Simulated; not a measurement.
# Na2C2O6, a composed functional: a self-consistent calculation at fixed positions

Program: an electronic-structure code (development build), plane waves with its own PAW datasets. The cell is a known structure type with other elements put in, at an estimated volume. It was generated, and needn't be a real material.

## Input

Lengths are in Å, energies in eV and positions fractional. Keys for the starting density, mixing and convergence are left out.

```yaml
crystal:
  lattice:
    - [2.390359, 4.140218, 0.0]
    - [-2.390359, 4.140218, 0.0]
    - [0.0, -2.760145, 5.16492]
  atoms:
    - { symbol: Na, position: [0.0, 0.0, 0.0] }
    - { symbol: Na, position: [0.5, 0.5, 0.5] }
    - { symbol: C, position: [0.25, 0.25, 0.75] }
    - { symbol: C, position: [0.75, 0.75, 0.25] }
    - { symbol: O, position: [0.5276, 0.9724, 0.75] }
    - { symbol: O, position: [0.25, 0.5276, 0.75] }
    - { symbol: O, position: [0.9724, 0.25, 0.75] }
    - { symbol: O, position: [0.4724, 0.0276, 0.25] }
    - { symbol: O, position: [0.75, 0.4724, 0.25] }
    - { symbol: O, position: [0.0276, 0.75, 0.25] }
kpoints:
  mp_grid: { grid: [5, 5, 4], shift: [0.0, 0.0, 0.5] }
magnetization:
  spin_polarized: false
scf:
  occupations: { method: fermi_dirac, width: 0.0723 }
  lower_state_search: "off"
hamiltonian:
  pseudopotentials: { kind: paw }
  xc:
    exchange: { pbe: { weight: 1.0, kappa: 0.786, mu: 0.1303 } }
    correlation: lyp
basis:
  ecutwfc: 420
```

## Result

- Free energy: -6806.9447 eV per cell, -680.6945 eV per atom (its zero depends on the PAW datasets)
- Energy extrapolated to zero smearing: -6806.8823 eV per cell
- Valence electrons: 62
- k-points at the start of the run: 30
- Spin: not polarised

Electrons near each atom are the smooth valence density's integral over a sphere (radii in Å: Na 1.40, C 1.06, O 0.95). The spheres may overlap, only waves up to 11 Å⁻¹ are summed, and the values aren't ionic charges.

| Atom | Electrons |
|---|---|
| Na 1 | 8.86 |
| Na 2 | 8.86 |
| C 3 | 5.49 |
| C 4 | 5.49 |
| O 5 | 5.79 |
| O 6 | 5.79 |
| O 7 | 5.79 |
| O 8 | 5.79 |
| O 9 | 5.79 |
| O 10 | 5.79 |

Long-wave Fourier components of the smooth valence density, as its integral over the cell times exp(-iG·r), in electrons:

| h k l | d, Å | Re | Im |
|---|---|---|---|
| 0 1 -1 | 3.651 | 3.19 | 0.00 |
| 1 0 -1 | 3.651 | 3.19 | 0.00 |
| 1 1 0 | 3.651 | 3.19 | 0.00 |
| 0 1 1 | 2.829 | 22.3 | 0.00 |
| 1 0 1 | 2.829 | 22.3 | 0.00 |
| 1 1 -2 | 2.829 | 22.3 | 0.00 |
| 0 0 2 | 2.583 | -14.4 | 0.00 |
| 1 -1 0 | 2.390 | 5.40 | 0.00 |
| 1 2 -1 | 2.390 | 5.40 | 0.00 |
| 2 1 -1 | 2.390 | 5.40 | 0.00 |
| 1 2 0 | 2.169 | -15.4 | 0.00 |
| 1 2 -2 | 2.169 | 15.4 | 0.00 |
| 1 -1 1 | 2.169 | -15.4 | 0.00 |
| 1 -1 -1 | 2.169 | 15.4 | 0.00 |

This state isn't known to be the ground state.
